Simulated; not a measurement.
# Rh4Se8, a composed functional: a self-consistent calculation at fixed positions

Program: an electronic-structure code (development build), plane waves with its own PAW datasets. The cell is strained, with displaced atoms. It was generated, and needn't be a real material.

## Input

Lengths are in Å, energies in eV and positions fractional. Keys for the starting density, mixing and convergence are left out.

```yaml
crystal:
  lattice:
    - [5.919866, -0.187999, 0.031122]
    - [-0.187999, 6.142638, 0.047513]
    - [0.031122, 0.047513, 6.231229]
  atoms:
    - { symbol: Rh, position: [0.978543, 0.991429, 0.034585] }
    - { symbol: Rh, position: [0.478936, 0.000113, 0.512087] }
    - { symbol: Rh, position: [0.522005, 0.506659, 0.979423] }
    - { symbol: Rh, position: [0.002141, 0.513728, 0.50489] }
    - { symbol: Se, position: [0.37123, 0.392352, 0.390851] }
    - { symbol: Se, position: [0.096811, 0.629497, 0.881649] }
    - { symbol: Se, position: [0.875952, 0.122358, 0.606261] }
    - { symbol: Se, position: [0.641514, 0.882085, 0.129404] }
    - { symbol: Se, position: [0.59583, 0.62243, 0.615529] }
    - { symbol: Se, position: [0.884029, 0.389653, 0.123661] }
    - { symbol: Se, position: [0.137228, 0.906363, 0.385155] }
    - { symbol: Se, position: [0.399396, 0.111916, 0.901794] }
kpoints:
  mp_grid: { grid: [3, 3, 3], shift: [0.5, 0.5, 0.5] }
magnetization:
  spin_polarized: false
scf:
  occupations: { method: fermi_dirac }
  lower_state_search: "off"
hamiltonian:
  pseudopotentials: { kind: paw }
  xc: { exchange: { rpbe: 0.82, rpw86: 0.18 }, correlation: lyp }
basis:
  ecutwfc: 420
```

## Result

- Free energy: -69496.8662 eV per cell, -5791.4055 eV per atom (its zero depends on the PAW datasets)
- Energy extrapolated to zero smearing: -69496.7287 eV per cell
- Valence electrons: 196
- k-points at the start of the run: 14
- Spin: not polarised

Electrons near each atom are the smooth valence density's integral over a sphere (radii in Å: Rh 1.40, Se 1.40). The spheres may overlap, only waves up to 11 Å⁻¹ are summed, and the values aren't ionic charges.

| Atom | Electrons |
|---|---|
| Rh 1 | 16.56 |
| Rh 2 | 16.49 |
| Rh 3 | 16.32 |
| Rh 4 | 16.34 |
| Se 5 | 15.12 |
| Se 6 | 15.09 |
| Se 7 | 15.07 |
| Se 8 | 15.40 |
| Se 9 | 15.20 |
| Se 10 | 15.13 |
| Se 11 | 15.35 |
| Se 12 | 15.06 |

Long-wave Fourier components of the smooth valence density, as its integral over the cell times exp(-iG·r), in electrons:

| h k l | d, Å | Re | Im |
|---|---|---|---|
| 0 0 1 | 6.230 | -1.94 | -2.28 |
| 0 1 0 | 6.133 | 1.43 | 3.36 |
| 1 0 0 | 5.911 | -0.18 | 2.84 |
| 0 1 1 | 4.406 | -1.60 | -3.89 |
| 1 -1 0 | 4.395 | -0.38 | -1.78 |
| 0 1 -1 | 4.337 | 1.81 | 6.95 |
| 1 0 1 | 4.312 | 1.70 | 2.76 |
| 1 0 -1 | 4.265 | 1.39 | 15.0 |
| 1 1 0 | 4.129 | -0.73 | -0.60 |
| 1 -1 -1 | 3.597 | 8.18 | 0.20 |
| 1 -1 1 | 3.586 | 11.6 | -8.80 |
| 1 1 1 | 3.471 | 4.92 | 4.59 |
| 1 1 -1 | 3.413 | 7.71 | 4.26 |
| 0 0 2 | 3.115 | 54.4 | -4.74 |

This state isn't known to be the ground state.
